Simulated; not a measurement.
# Mn2Ag2O8, PBE with spin-orbit coupling: a self-consistent calculation at fixed positions

Program: an electronic-structure code (development build), plane waves with its own PAW datasets. The cell is a known structure type with other elements put in, at an estimated volume. It was generated, and needn't be a real material.

## Input

Lengths are in Å, energies in eV and positions fractional. Keys for the starting density, mixing and convergence are left out.

```yaml
crystal:
  lattice:
    - [0.0, 5.371328, 0.0]
    - [5.371328, 0.0, 0.0]
    - [2.685664, 2.685664, -5.895423]
  atoms:
    - { symbol: Mn, position: [0.375, 0.125, 0.75] }
    - { symbol: Mn, position: [0.625, 0.875, 0.25] }
    - { symbol: Ag, position: [0.125, 0.375, 0.25] }
    - { symbol: Ag, position: [0.875, 0.625, 0.75] }
    - { symbol: O, position: [0.42408, 0.27248, 0.91624] }
    - { symbol: O, position: [0.77248, 0.65968, 0.41624] }
    - { symbol: O, position: [0.15968, 0.81128, 0.91624] }
    - { symbol: O, position: [0.31128, 0.92408, 0.41624] }
    - { symbol: O, position: [0.57592, 0.72752, 0.08376] }
    - { symbol: O, position: [0.22752, 0.34032, 0.58376] }
    - { symbol: O, position: [0.84032, 0.18872, 0.08376] }
    - { symbol: O, position: [0.68872, 0.07592, 0.58376] }
kpoints:
  mp_grid: { grid: [4, 4, 3], shift: [0.5, 0.5, 0.0] }
magnetization:
  noncollinear: true
  spin_orbit: true
scf:
  occupations: { method: fermi_dirac, width: 0.0394 }
hamiltonian:
  pseudopotentials: { kind: paw_fr }
  xc: pbe
basis:
  ecutwfc: 420
```

## Result

- Free energy: -27513.1506 eV per cell, -2292.7626 eV per atom (its zero depends on the PAW datasets)
- Energy extrapolated to zero smearing: -27513.1506 eV per cell
- Valence electrons: 116
- k-points at the start of the run: 24
- Spin: spinor wavefunctions, with every site's spin moment under 0.01 μB

Electrons near each atom are the smooth valence density's integral over a sphere (radii in Å: Mn 1.40, Ag 1.40, O 0.95). The spheres may overlap, only waves up to 11 Å⁻¹ are summed, and the values aren't ionic charges.

| Atom | Electrons |
|---|---|
| Mn 1 | 16.59 |
| Mn 2 | 16.59 |
| Ag 3 | 17.65 |
| Ag 4 | 17.65 |
| O 5 | 5.50 |
| O 6 | 5.50 |
| O 7 | 5.50 |
| O 8 | 5.50 |
| O 9 | 5.50 |
| O 10 | 5.50 |
| O 11 | 5.50 |
| O 12 | 5.50 |

Long-wave Fourier components of the smooth valence density, as the integral over the cell of the density times exp(-iG·r), in electrons:

| h k l | d, Å | Re | Im |
|---|---|---|---|
| 0 1 0 | 4.888 | 1.50 | 0.00 |
| 0 1 1 | 4.888 | 1.50 | 0.00 |
| 1 0 0 | 4.888 | -1.50 | 0.00 |
| 1 0 1 | 4.888 | 1.50 | 0.00 |
| 1 1 0 | 3.193 | -48.7 | 0.00 |
| 1 1 2 | 3.193 | 48.7 | 0.00 |
| 1 -1 1 | 3.193 | 48.7 | 0.00 |
| 1 -1 -1 | 3.193 | -48.7 | 0.00 |
| 0 1 2 | 3.172 | -3.38 | 0.00 |
| 0 1 -1 | 3.172 | -3.38 | 0.00 |
| 1 0 2 | 3.172 | 3.38 | 0.00 |
| 1 0 -1 | 3.172 | -3.38 | 0.00 |
| 0 0 2 | 2.948 | -27.9 | 0.00 |
| 0 2 1 | 2.686 | 25.0 | 0.00 |

This state isn't known to be the ground state.
